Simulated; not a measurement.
# S2KCr, r2SCAN +U with spin-orbit coupling: a self-consistent calculation at fixed positions

Program: an electronic-structure code (development build), plane waves with its own PAW datasets. The cell is strained, with displaced atoms. It was generated, and needn't be a real material.

## Input

Lengths are in Å, energies in eV and positions fractional. Keys for the starting density, mixing and convergence are left out.

```yaml
crystal:
  lattice:
    - [3.556681, -0.00152, -0.033176]
    - [-1.779657, 3.068366, -0.042227]
    - [-0.0638, -2.177466, 6.82135]
  atoms:
    - { symbol: S, position: [0.285324, 0.540394, 0.82036] }
    - { symbol: S, position: [0.701678, 0.432516, 0.173614] }
    - { symbol: K, position: [0.485153, 0.978091, 0.483816] }
    - { symbol: Cr, position: [0.029862, 0.033304, 0.003717], spin: 3, spin_axis: [0.47901, -0.32008, -0.81737] }
kpoints:
  mp_grid: { grid: [6, 6, 3], shift: [0.0, 0.5, 0.5] }
magnetization:
  noncollinear: true
  spin_orbit: true
scf:
  occupations: { method: fermi_dirac, width: 0.0621 }
hamiltonian:
  pseudopotentials: { kind: paw_fr }
  xc: r2scan
  hubbard:
    projectors: all-electron-ortho-atomic
    sites: [{ species: Cr, l: d, u_eff: 6.51 }]
basis:
  ecutwfc: 500
```

## Result

- Free energy: -6735.7141 eV per cell, -1683.9285 eV per atom (its zero depends on the PAW datasets)
- Energy extrapolated to zero smearing: -6735.7141 eV per cell
- Valence electrons: 35
- k-points at the start of the run: 108
- Spin: spinor wavefunctions
- Total spin moment of the cell: about (1.4, -1.0, -2.5) μB

Electrons near each atom are the smooth valence density's integral over a sphere (radii in Å: S 1.32, K 1.40, Cr 1.40). The spheres may overlap, only waves up to 11 Å⁻¹ are summed, and the values aren't ionic charges. The spin moments are the program's own, under a smooth weight round each atom that overlaps its neighbours', so an atom can show some of a neighbour's spin and they needn't add up to the total.

| Atom | Electrons | Spin moment (x, y, z), μB |
|---|---|---|
| S 1 | 5.53 | -0.07, 0.04, 0.11 |
| S 2 | 5.64 | -0.04, 0.02, 0.06 |
| K 3 | 7.93 | -0.01, 0.00, 0.01 |
| Cr 4 | 13.56 | 1.48, -0.99, -2.52 |

Eigenvalues of the Hubbard occupation matrices (spin and orbital together):

- Cr 4 3d: 0.04 0.05 0.05 0.18 0.23 0.56 0.57 0.99 0.99 0.99

Long-wave Fourier components of the smooth valence density, as the integral over the cell of the density times exp(-iG·r), in electrons:

| h k l | d, Å | Re | Im |
|---|---|---|---|
| 0 0 1 | 6.777 | 9.59 | -0.99 |
| 0 0 2 | 3.389 | 11.4 | 0.51 |
| 0 1 -1 | 3.049 | 3.46 | -1.98 |
| 1 -1 0 | 3.042 | 3.90 | 0.43 |
| 1 0 0 | 3.024 | 2.73 | -2.26 |
| 1 0 -1 | 2.972 | 8.92 | -1.69 |
| 1 -1 1 | 2.949 | 9.31 | 0.39 |
| 0 1 0 | 2.904 | 8.99 | -1.66 |
| 0 1 -2 | 2.671 | 16.6 | -1.53 |
| 1 -1 -1 | 2.629 | 16.5 | -0.48 |
| 1 0 1 | 2.590 | 15.5 | -0.74 |
| 1 0 -2 | 2.496 | 1.78 | -0.74 |
| 1 -1 2 | 2.458 | 1.46 | -0.81 |
| 0 1 1 | 2.404 | 1.54 | -3.02 |

This state isn't known to be the ground state.
